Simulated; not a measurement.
# CaH2, PBE0: a self-consistent calculation at fixed positions

Program: an electronic-structure code (development build), plane waves with its own PAW datasets. The cell is a known structure type with other elements put in, then strained and with its atoms displaced. It was generated, and needn't be a real material.

## Input

Lengths are in Å, energies in eV and positions fractional. Keys for the starting density, mixing and convergence are left out.

```yaml
crystal:
  lattice:
    - [-1.989532, 1.988613, 2.441709]
    - [1.989726, -1.988317, 2.441626]
    - [1.990354, 1.989138, -2.441467]
  atoms:
    - { symbol: Ca, position: [0.015192, 0.033787, 0.031071] }
    - { symbol: H, position: [0.742589, 0.222973, 0.52315] }
    - { symbol: H, position: [0.219113, 0.717721, 0.460839] }
kpoints:
  mp_grid: { grid: [4, 4, 4], shift: [0, 0, 0] }
magnetization:
  spin_polarized: false
scf:
  occupations: { method: fermi_dirac }
hamiltonian:
  pseudopotentials: { kind: paw }
  xc: pbe0
basis:
  ecutwfc: 420
```

## Result

The hybrid ran on the mesh above. Its free energy and density were then corrected to a 6×6×6 mesh, by adding the change that a PBE run showed between the two meshes.

- Free energy: -1851.2157 eV per cell, -617.0719 eV per atom (its zero depends on the PAW datasets)
- Valence electrons: 12
- k-points at the start of the run: 36
- Spin: not polarised

Electrons near each atom are the smooth valence density's integral over a sphere (radii in Å: Ca 1.40, H 0.66). The spheres may overlap, only waves up to 11 Å⁻¹ are summed, and the values aren't ionic charges.

| Atom | Electrons |
|---|---|
| Ca 1 | 8.44 |
| H 2 | 0.68 |
| H 3 | 0.68 |

Long-wave Fourier components of the smooth valence density, as the integral over the cell of the density times exp(-iG·r), in electrons:

| h k l | d, Å | Re | Im |
|---|---|---|---|
| 0 1 0 | 3.085 | 5.62 | -1.20 |
| 1 0 -1 | 3.085 | 5.96 | 0.59 |
| 1 0 0 | 3.084 | 5.90 | -0.53 |
| 0 1 -1 | 3.084 | 5.48 | -0.13 |
| 0 0 1 | 2.814 | 3.61 | -1.12 |
| 1 -1 0 | 2.813 | 3.65 | 0.73 |
| 1 1 -1 | 2.442 | 3.28 | -0.88 |
| 1 -1 -1 | 1.990 | 4.39 | 0.98 |
| 1 -1 1 | 1.989 | 4.53 | -0.30 |
| 1 1 0 | 1.844 | 3.84 | -0.70 |
| 1 1 -2 | 1.844 | 3.96 | 0.42 |
| 2 0 -1 | 1.844 | 4.01 | 0.17 |
| 0 2 -1 | 1.844 | 3.88 | -0.44 |
| 0 1 1 | 1.673 | 2.54 | -0.99 |

This state isn't known to be the ground state.
